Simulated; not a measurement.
# Sr4Pd4In2, r2SCAN: a self-consistent calculation at fixed positions

Program: an electronic-structure code (development build), plane waves with its own PAW datasets. The cell is a crystal's, with a point defect. It was generated, and needn't be a real material.

## Input

Lengths are in Å, energies in eV and positions fractional. Keys for the starting density, mixing and convergence are left out.

```yaml
crystal:
  lattice:
    - [0.011969, 5.983032, 0.011885]
    - [5.169568, -2.981117, -0.024318]
    - [1.967188, -0.011997, -7.976593]
  atoms:
    - { symbol: Sr, position: [0.530882, 0.708516, 0.652342] }
    - { symbol: Sr, position: [0.791915, 0.318751, 0.816049] }
    - { symbol: Sr, position: [0.481791, 0.311318, 0.334929] }
    - { symbol: Sr, position: [0.216641, 0.717735, 0.156631] }
    - { symbol: Pd, position: [0.24972, 0.275303, 0.002526] }
    - { symbol: Pd, position: [0.998079, 0.728293, 0.468519] }
    - { symbol: In, position: [0.723551, 0.713339, 0.000107] }
    - { symbol: Pd, position: [0.041999, 0.268434, 0.503396] }
    - { symbol: Pd, position: [0.193907, 0.074518, 0.769532] }
    - { symbol: In, position: [0.847192, 0.974944, 0.248314] }
kpoints:
  mp_grid: { grid: [4, 4, 3], shift: [0.5, 0.5, 0.0] }
magnetization:
  spin_polarized: false
scf:
  occupations: { method: cold, width: 0.0651 }
  lower_state_search: "off"
hamiltonian:
  pseudopotentials: { kind: paw }
  xc: r2scan
basis:
  ecutwfc: 500
```

## Result

- Free energy: -53391.3856 eV per cell, -5339.1386 eV per atom (its zero depends on the PAW datasets)
- Energy extrapolated to zero smearing: -53391.3850 eV per cell
- Valence electrons: 138
- k-points at the start of the run: 24
- Spin: not polarised

Electrons near each atom are the smooth valence density's integral over a sphere (radii in Å: Sr 1.40, Pd 1.40, In 1.40). The spheres may overlap, only waves up to 11 Å⁻¹ are summed, and the values aren't ionic charges.

| Atom | Electrons |
|---|---|
| Sr 1 | 8.08 |
| Sr 2 | 8.07 |
| Sr 3 | 8.13 |
| Sr 4 | 8.11 |
| Pd 5 | 17.47 |
| Pd 6 | 17.36 |
| In 7 | 11.71 |
| Pd 8 | 17.32 |
| Pd 9 | 17.36 |
| In 10 | 11.69 |

Long-wave Fourier components of the smooth valence density, as its integral over the cell times exp(-iG·r), in electrons:

| h k l | d, Å | Re | Im |
|---|---|---|---|
| 0 0 1 | 7.970 | -3.60 | 1.94 |
| 1 0 0 | 5.151 | 29.2 | -14.3 |
| 1 -1 0 | 5.129 | 37.1 | -2.32 |
| 0 1 0 | 5.021 | 6.28 | -9.48 |
| 0 1 1 | 4.807 | 13.1 | -1.74 |
| 1 -1 -1 | 4.587 | 10.9 | -3.77 |
| 1 0 1 | 4.587 | -12.5 | -6.76 |
| 1 0 -1 | 4.105 | -29.4 | -1.73 |
| 1 -1 1 | 4.082 | 20.5 | 2.57 |
| 0 0 2 | 3.985 | 15.9 | 6.05 |
| 0 1 -1 | 3.847 | -9.61 | -7.55 |
| 0 1 2 | 3.572 | -10.2 | 1.80 |
| 1 -1 -2 | 3.361 | -6.82 | 4.06 |
| 1 0 2 | 3.354 | 11.9 | 1.26 |

This state isn't known to be the ground state.
